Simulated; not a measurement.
# AsF6K, PBE0: a self-consistent calculation at fixed positions

Program: an electronic-structure code (development build), plane waves with its own PAW datasets. The cell is a crystal's, with a point defect. It was generated, and needn't be a real material.

## Input

Lengths are in Å, energies in eV and positions fractional. Keys for the starting density, mixing and convergence are left out.

```yaml
crystal:
  lattice:
    - [3.594395, 2.126818, 2.434595]
    - [-3.518017, 2.00516, 2.425237]
    - [-0.06717, -4.0724, 2.377485]
  atoms:
    - { symbol: As, position: [0.268339, 0.254925, 0.892945] }
    - { symbol: F, position: [0.96596, 0.286676, 0.22598] }
    - { symbol: F, position: [0.296772, 0.962243, 0.288383] }
    - { symbol: F, position: [0.072769, 0.705114, 0.701794] }
    - { symbol: F, position: [0.753372, 0.738448, 0.074811] }
    - { symbol: F, position: [0.737652, 0.049487, 0.73687] }
    - { symbol: F, position: [0.019235, 0.007435, 0.986297] }
    - { symbol: K, position: [0.526868, 0.510536, 0.483055] }
kpoints:
  mp_grid: { grid: [2, 2, 2], shift: [0, 0, 0] }
magnetization:
  spin_polarized: false
scf:
  occupations: { method: fermi_dirac }
hamiltonian:
  pseudopotentials: { kind: paw }
  xc: pbe0
basis:
  ecutwfc: 420
```

## Result

The hybrid ran on the mesh above. Its free energy and density were then corrected to a 4×4×4 mesh, by adding the change that a PBE run showed between the two meshes.

- Free energy: -11228.4777 eV per cell, -1403.5597 eV per atom (its zero depends on the PAW datasets)
- Valence electrons: 66
- k-points at the start of the run: 8
- Spin: not polarised

Electrons near each atom are the smooth valence density's integral over a sphere (radii in Å: As 1.40, F 0.96, K 1.40). The spheres may overlap, only waves up to 11 Å⁻¹ are summed, and the values aren't ionic charges.

| Atom | Electrons |
|---|---|
| As 1 | 13.79 |
| F 2 | 6.60 |
| F 3 | 6.60 |
| F 4 | 6.61 |
| F 5 | 6.63 |
| F 6 | 6.60 |
| F 7 | 6.73 |
| K 8 | 7.90 |

Long-wave Fourier components of the smooth valence density, as its integral over the cell times exp(-iG·r), in electrons:

| h k l | d, Å | Re | Im |
|---|---|---|---|
| 1 0 0 | 4.752 | 7.77 | -6.22 |
| 0 1 0 | 4.662 | 7.51 | -5.68 |
| 0 0 1 | 4.641 | 11.4 | 4.20 |
| 1 0 -1 | 3.599 | 8.24 | -3.60 |
| 1 -1 0 | 3.555 | 16.1 | -1.22 |
| 0 1 -1 | 3.494 | 7.55 | -7.06 |
| 1 1 0 | 3.140 | -3.29 | -1.14 |
| 0 1 1 | 3.117 | 9.67 | -5.26 |
| 1 0 1 | 3.098 | 10.9 | -1.73 |
| 1 -1 -1 | 2.856 | 14.5 | -1.20 |
| 1 1 -1 | 2.841 | 9.53 | 0.28 |
| 1 -1 1 | 2.789 | 13.2 | 4.33 |
| 1 1 1 | 2.412 | -29.6 | -1.37 |
| 2 0 0 | 2.376 | -6.17 | -0.21 |

This state isn't known to be the ground state.
